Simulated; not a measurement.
# Br6B2, r2SCAN: a self-consistent calculation at fixed positions

Program: an electronic-structure code (development build), plane waves with its own PAW datasets. The cell is a known structure type with other elements put in, at an estimated volume. It was generated, and needn't be a real material.

## Input

Lengths are in Å, energies in eV and positions fractional. Keys for the starting density, mixing and convergence are left out.

```yaml
crystal:
  lattice:
    - [6.318727, 0.0, 0.0]
    - [-3.159364, 5.47218, 0.0]
    - [0.0, 0.0, 6.733958]
  atoms:
    - { symbol: Br, position: [0.03, 0.37, 0.25] }
    - { symbol: Br, position: [0.66, 0.03, 0.75] }
    - { symbol: Br, position: [0.63, 0.66, 0.25] }
    - { symbol: Br, position: [0.97, 0.63, 0.75] }
    - { symbol: Br, position: [0.34, 0.97, 0.25] }
    - { symbol: Br, position: [0.37, 0.34, 0.75] }
    - { symbol: B, position: [0.3333, 0.6667, 0.25] }
    - { symbol: B, position: [0.6666, 0.3333, 0.75] }
kpoints:
  mp_grid: { grid: [4, 4, 3], shift: [0.0, 0.0, 0.0] }
magnetization:
  spin_polarized: false
scf:
  occupations: { method: fermi_dirac }
  lower_state_search: "off"
hamiltonian:
  pseudopotentials: { kind: paw }
  xc: r2scan
basis:
  ecutwfc: 500
```

## Result

- Free energy: -17074.8402 eV per cell, -2134.3550 eV per atom (its zero depends on the PAW datasets)
- Energy extrapolated to zero smearing: -17074.8402 eV per cell
- Valence electrons: 48
- k-points at the start of the run: 20
- Spin: not polarised

Electrons near each atom are the smooth valence density's integral over a sphere (radii in Å: Br 1.40, B 1.15). The spheres may overlap, only waves up to 11 Å⁻¹ are summed, and the values aren't ionic charges.

| Atom | Electrons |
|---|---|
| Br 1 | 6.22 |
| Br 2 | 6.22 |
| Br 3 | 6.22 |
| Br 4 | 6.22 |
| Br 5 | 6.22 |
| Br 6 | 6.22 |
| B 7 | 3.10 |
| B 8 | 3.10 |

Long-wave Fourier components of the smooth valence density, as its integral over the cell times exp(-iG·r), in electrons:

| h k l | d, Å | Re | Im |
|---|---|---|---|
| 0 1 0 | 5.472 | -4.71 | 0.00 |
| 1 -1 0 | 5.472 | -4.71 | 0.00 |
| 1 0 0 | 5.472 | -4.71 | 0.00 |
| 0 1 1 | 4.247 | 5.93 | 0.00 |
| 0 1 -1 | 4.247 | -5.93 | 0.00 |
| 1 -1 1 | 4.247 | 5.93 | 0.00 |
| 1 -1 -1 | 4.247 | -5.93 | 0.00 |
| 1 0 1 | 4.247 | -5.93 | 0.00 |
| 1 0 -1 | 4.247 | 5.93 | 0.00 |
| 0 0 2 | 3.367 | -23.4 | 0.00 |
| 1 -2 0 | 3.159 | -6.30 | 0.00 |
| 1 1 0 | 3.159 | -6.30 | 0.00 |
| 2 -1 0 | 3.159 | -6.30 | 0.00 |
| 0 1 2 | 2.868 | 2.46 | 0.00 |

This state isn't known to be the ground state.
